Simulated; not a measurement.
# Zr4P8, a composed functional: a self-consistent calculation at fixed positions

Program: an electronic-structure code (development build), plane waves with its own PAW datasets. The cell is disordered. It was generated, and needn't be a real material.

## Input

Lengths are in Å, energies in eV and positions fractional. Keys for the starting density, mixing and convergence are left out.

```yaml
crystal:
  lattice:
    - [6.00284, -0.730672, -0.482003]
    - [-0.117859, 6.039959, -0.401915]
    - [-0.003428, -0.038729, 5.567975]
  atoms:
    - { symbol: Zr, position: [0.876822, 0.392106, 0.029705] }
    - { symbol: Zr, position: [0.876872, 0.698052, 0.57953] }
    - { symbol: Zr, position: [0.372056, 0.169123, 0.959873] }
    - { symbol: Zr, position: [0.942741, 0.907481, 0.103545] }
    - { symbol: P, position: [0.217472, 0.653691, 0.312862] }
    - { symbol: P, position: [0.225901, 0.643275, 0.877737] }
    - { symbol: P, position: [0.466111, 0.797286, 0.62751] }
    - { symbol: P, position: [0.591256, 0.0291, 0.340846] }
    - { symbol: P, position: [0.536431, 0.691721, 0.131433] }
    - { symbol: P, position: [0.612518, 0.320955, 0.615888] }
    - { symbol: P, position: [0.25648, 0.3885, 0.569969] }
    - { symbol: P, position: [0.929206, 0.159544, 0.533963] }
kpoints:
  mp_grid: { grid: [3, 3, 3], shift: [0.5, 0.5, 0.0] }
magnetization:
  spin_polarized: false
scf:
  occupations: { method: gaussian, width: 0.0198 }
  lower_state_search: "off"
hamiltonian:
  pseudopotentials: { kind: paw }
  xc: { exchange: r2scan, correlation: pbe }
basis:
  ecutwfc: 500
```

## Result

- Free energy: -22851.2267 eV per cell, -1904.2689 eV per atom (its zero depends on the PAW datasets)
- Energy extrapolated to zero smearing: -22851.2261 eV per cell
- Valence electrons: 88
- k-points at the start of the run: 14
- Spin: not polarised

Electrons near each atom are the smooth valence density's integral over a sphere (radii in Å: Zr 1.40, P 1.39). The spheres may overlap, only waves up to 11 Å⁻¹ are summed, and the values aren't ionic charges.

| Atom | Electrons |
|---|---|
| Zr 1 | 10.07 |
| Zr 2 | 10.17 |
| Zr 3 | 9.99 |
| Zr 4 | 10.21 |
| P 5 | 5.23 |
| P 6 | 5.27 |
| P 7 | 5.01 |
| P 8 | 5.24 |
| P 9 | 5.04 |
| P 10 | 5.13 |
| P 11 | 5.13 |
| P 12 | 4.94 |

Long-wave Fourier components of the smooth valence density, as its integral over the cell times exp(-iG·r), in electrons:

| h k l | d, Å | Re | Im |
|---|---|---|---|
| 1 0 0 | 5.987 | 7.38 | 5.01 |
| 0 1 0 | 5.978 | -1.40 | 3.58 |
| 0 0 1 | 5.530 | 7.14 | 0.22 |
| 1 -1 0 | 4.564 | -0.68 | -6.73 |
| 1 0 -1 | 4.258 | -0.81 | -0.27 |
| 0 1 -1 | 4.243 | -0.09 | -2.38 |
| 1 1 0 | 3.961 | -5.61 | 6.29 |
| 0 1 1 | 3.898 | 5.87 | -12.8 |
| 1 0 1 | 3.892 | 4.47 | -6.77 |
| 1 -1 -1 | 3.527 | -5.81 | -5.06 |
| 1 -1 1 | 3.513 | 3.58 | -5.01 |
| 1 1 -1 | 3.413 | 0.15 | 0.40 |
| 1 1 1 | 3.057 | 1.35 | -8.49 |
| 2 0 0 | 2.994 | 4.93 | 18.1 |

This state isn't known to be the ground state.
